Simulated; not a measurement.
# Ga2CaAl2, PBE with spin-orbit coupling: a self-consistent calculation at fixed positions

Program: an electronic-structure code (development build), plane waves with its own PAW datasets. The cell matches entry 8104451 of the Crystallography Open Database, at 0.982 times its volume per atom.

## Input

Lengths are in Å, energies in eV and positions fractional. Keys for the starting density, mixing and convergence are left out.

```yaml
crystal:
  lattice:
    - [0.0, 4.2525, 0.0]
    - [4.2525, 0.0, 0.0]
    - [2.12625, 2.12625, -5.474671]
  atoms:
    - { symbol: Ga, position: [0.38767, 0.38767, 0.22466] }
    - { symbol: Ga, position: [0.61233, 0.61233, 0.77534] }
    - { symbol: Ca, position: [0.0, 0.0, 0.0] }
    - { symbol: Al, position: [0.75, 0.25, 0.5] }
    - { symbol: Al, position: [0.25, 0.75, 0.5] }
kpoints:
  mp_grid: { grid: [5, 5, 4], shift: [0.0, 0.0, 0.5] }
magnetization:
  noncollinear: true
  spin_orbit: true
scf:
  occupations: { method: fermi_dirac, width: 0.0178 }
hamiltonian:
  pseudopotentials: { kind: paw_fr }
  xc: pbe
basis:
  ecutwfc: 420
```

## Result

- Free energy: -10459.8491 eV per cell, -2091.9698 eV per atom (its zero depends on the PAW datasets)
- Energy extrapolated to zero smearing: -10459.8483 eV per cell
- Valence electrons: 42
- k-points at the start of the run: 30
- Spin: spinor wavefunctions, with every site's spin moment under 0.01 μB

Electrons near each atom are the smooth valence density's integral over a sphere (radii in Å: Ga 1.40, Ca 1.40, Al 1.40). The spheres may overlap, only waves up to 11 Å⁻¹ are summed, and the values aren't ionic charges.

| Atom | Electrons |
|---|---|
| Ga 1 | 12.28 |
| Ga 2 | 12.28 |
| Ca 3 | 8.48 |
| Al 4 | 2.14 |
| Al 5 | 2.14 |

Long-wave Fourier components of the smooth valence density, as its integral over the cell times exp(-iG·r), in electrons:

| h k l | d, Å | Re | Im |
|---|---|---|---|
| 0 0 1 | 5.475 | 7.93 | 0.00 |
| 0 1 0 | 3.964 | -9.00 | 0.00 |
| 0 1 1 | 3.964 | -9.00 | 0.00 |
| 1 0 0 | 3.964 | -9.00 | 0.00 |
| 1 0 1 | 3.964 | -9.00 | 0.00 |
| 1 1 1 | 3.007 | 22.8 | 0.00 |
| 1 -1 0 | 3.007 | 22.8 | 0.00 |
| 0 1 2 | 2.770 | 14.3 | 0.00 |
| 0 1 -1 | 2.770 | 14.3 | 0.00 |
| 1 0 2 | 2.770 | 14.3 | 0.00 |
| 1 0 -1 | 2.770 | 14.3 | 0.00 |
| 0 0 2 | 2.737 | -10.7 | 0.00 |
| 1 1 0 | 2.636 | 8.06 | 0.00 |
| 1 1 2 | 2.636 | 8.06 | 0.00 |

This state isn't known to be the ground state.
